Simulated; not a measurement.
# Ca2Ni2Ga4, a composed functional: a self-consistent calculation at fixed positions

Program: an electronic-structure code (development build), plane waves with its own PAW datasets. The cell matches entry 8103269 of the Crystallography Open Database, at 1.031 times its volume per atom.

## Input

Lengths are in Å, energies in eV and positions fractional. Keys for the starting density, mixing and convergence are left out.

```yaml
crystal:
  lattice:
    - [4.099712, 0.0, 0.0]
    - [2.049856, -5.235473, 0.0]
    - [0.0, 0.0, -7.031079]
  atoms:
    - { symbol: Ca, position: [0.4421, 0.1158, 0.25] }
    - { symbol: Ca, position: [0.5579, 0.8842, 0.75] }
    - { symbol: Ni, position: [0.2814, 0.4372, 0.75] }
    - { symbol: Ni, position: [0.7186, 0.5628, 0.25] }
    - { symbol: Ga, position: [0.1608, 0.6784, 0.4432] }
    - { symbol: Ga, position: [0.8392, 0.3216, 0.9432] }
    - { symbol: Ga, position: [0.8392, 0.3216, 0.5568] }
    - { symbol: Ga, position: [0.1608, 0.6784, 0.0568] }
kpoints:
  mp_grid: { grid: [3, 2, 2], shift: [0, 0, 0] }
magnetization:
  spin_polarized: false
scf:
  occupations: { method: fermi_dirac }
hamiltonian:
  pseudopotentials: { kind: paw }
  xc:
    exchange: pbe
    correlation: pbe
    exx: { coeff: 0.133, omega: 0.185 }
basis:
  ecutwfc: 420
```

## Result

The hybrid ran on the mesh above. Its free energy and density were then corrected to a 5×4×3 mesh, by adding the change that a PBE run showed between the two meshes.

- Free energy: -30448.7386 eV per cell, -3806.0923 eV per atom (its zero depends on the PAW datasets)
- Valence electrons: 108
- k-points at the start of the run: 8
- Spin: not polarised

Electrons near each atom are the smooth valence density's integral over a sphere (radii in Å: Ca 1.40, Ni 1.38, Ga 1.40). The spheres may overlap, only waves up to 11 Å⁻¹ are summed, and the values aren't ionic charges.

| Atom | Electrons |
|---|---|
| Ca 1 | 8.46 |
| Ca 2 | 8.46 |
| Ni 3 | 17.80 |
| Ni 4 | 17.80 |
| Ga 5 | 12.06 |
| Ga 6 | 12.06 |
| Ga 7 | 12.06 |
| Ga 8 | 12.06 |

Long-wave Fourier components of the smooth valence density, as its integral over the cell times exp(-iG·r), in electrons:

| h k l | d, Å | Re | Im |
|---|---|---|---|
| 0 1 0 | 5.236 | -38.1 | 0.00 |
| 0 1 1 | 4.199 | 15.8 | 0.00 |
| 0 1 -1 | 4.199 | -15.8 | 0.00 |
| 1 0 0 | 3.817 | 3.37 | 0.00 |
| 1 1 0 | 3.817 | 3.36 | 0.00 |
| 0 0 2 | 3.515 | -12.2 | 0.00 |
| 1 0 1 | 3.355 | 12.5 | 0.00 |
| 1 0 -1 | 3.355 | -12.5 | 0.00 |
| 1 1 1 | 3.355 | -12.5 | 0.00 |
| 1 1 -1 | 3.355 | 12.5 | 0.00 |
| 0 1 2 | 2.919 | 5.01 | 0.00 |
| 0 1 -2 | 2.919 | 5.01 | 0.00 |
| 1 2 0 | 2.658 | -23.9 | 0.00 |
| 1 -1 0 | 2.658 | -23.9 | 0.00 |

This state isn't known to be the ground state.
